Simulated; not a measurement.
# BaCe2CoO5, r2SCAN: a self-consistent calculation at fixed positions

Program: an electronic-structure code (development build), plane waves with its own PAW datasets. The cell is a known structure type with other elements put in, then strained and with its atoms displaced. It was generated, and needn't be a real material.

## Input

Lengths are in Å, energies in eV and positions fractional. Keys for the starting density, mixing and convergence are left out.

```yaml
crystal:
  lattice:
    - [-0.056747, 5.768727, -0.056038]
    - [3.721745, -0.036281, -0.022167]
    - [1.866844, 2.921734, -5.848147]
  atoms:
    - { symbol: Ba, position: [0.01913, 0.988355, 0.967752] }
    - { symbol: Ce, position: [0.694305, 0.190638, 0.575316], spin: 1.0 }
    - { symbol: Ce, position: [0.304814, 0.817525, 0.385297], spin: 1.0 }
    - { symbol: Co, position: [0.501578, 0.536448, 0.984454], spin: -3.0 }
    - { symbol: O, position: [0.514922, 0.970585, 0.020024] }
    - { symbol: O, position: [0.095252, 0.302327, 0.322705] }
    - { symbol: O, position: [0.6532, 0.342458, 0.255401] }
    - { symbol: O, position: [0.913156, 0.676699, 0.684845] }
    - { symbol: O, position: [0.407556, 0.672671, 0.698608] }
kpoints:
  mp_grid: { grid: [4, 5, 3], shift: [0.0, 0.0, 0.0] }
magnetization:
  spin_polarized: true
scf:
  occupations: { method: fermi_dirac }
hamiltonian:
  pseudopotentials: { kind: paw }
  xc: r2scan
basis:
  ecutwfc: 500
```

## Result

- Free energy: -27130.3129 eV per cell, -3014.4792 eV per atom (its zero depends on the PAW datasets)
- Energy extrapolated to zero smearing: -27130.2352 eV per cell
- Valence electrons: 81
- k-points at the start of the run: 31
- Spin: collinear
- Total spin moment of the cell: about -1.1 μB

Electrons near each atom are the smooth valence density's integral over a sphere (radii in Å: Ba 1.40, Ce 1.40, Co 1.39, O 0.95). The spheres may overlap, only waves up to 11 Å⁻¹ are summed, and the values aren't ionic charges. The spin moments are the program's own, from other spheres that don't overlap.

| Atom | Electrons | Spin moment, μB |
|---|---|---|
| Ba 1 | 7.41 | 0.02 |
| Ce 2 | 9.63 | 0.58 |
| Ce 3 | 9.65 | 0.51 |
| Co 4 | 17.26 | -1.86 |
| O 5 | 5.92 | -0.08 |
| O 6 | 5.76 | -0.06 |
| O 7 | 5.71 | -0.06 |
| O 8 | 5.72 | -0.06 |
| O 9 | 5.76 | -0.05 |

Long-wave Fourier components of the smooth valence density, as its integral over the cell times exp(-iG·r), in electrons:

| h k l | d, Å | Re | Im |
|---|---|---|---|
| 0 0 1 | 5.808 | 6.56 | 0.23 |
| 1 0 1 | 5.206 | -18.3 | -0.01 |
| 1 0 0 | 5.126 | -18.2 | 1.17 |
| 0 1 1 | 3.556 | -16.2 | 2.50 |
| 0 1 0 | 3.531 | -8.17 | 4.18 |
| 1 0 2 | 3.244 | -3.06 | 2.71 |
| 1 0 -1 | 3.186 | -9.44 | 0.73 |
| 1 -1 0 | 3.155 | 1.06 | 3.25 |
| 1 1 1 | 3.099 | 1.13 | -2.16 |
| 0 0 2 | 2.904 | 8.70 | 1.22 |
| 2 0 1 | 2.884 | 10.7 | 3.39 |
| 1 -1 1 | 2.773 | 15.9 | 5.64 |
| 1 -1 -1 | 2.772 | 17.2 | -1.52 |
| 1 1 2 | 2.758 | 17.2 | 2.28 |

This state isn't known to be the ground state. An open f shell has many self-consistent states, and a run often ends in a higher one.
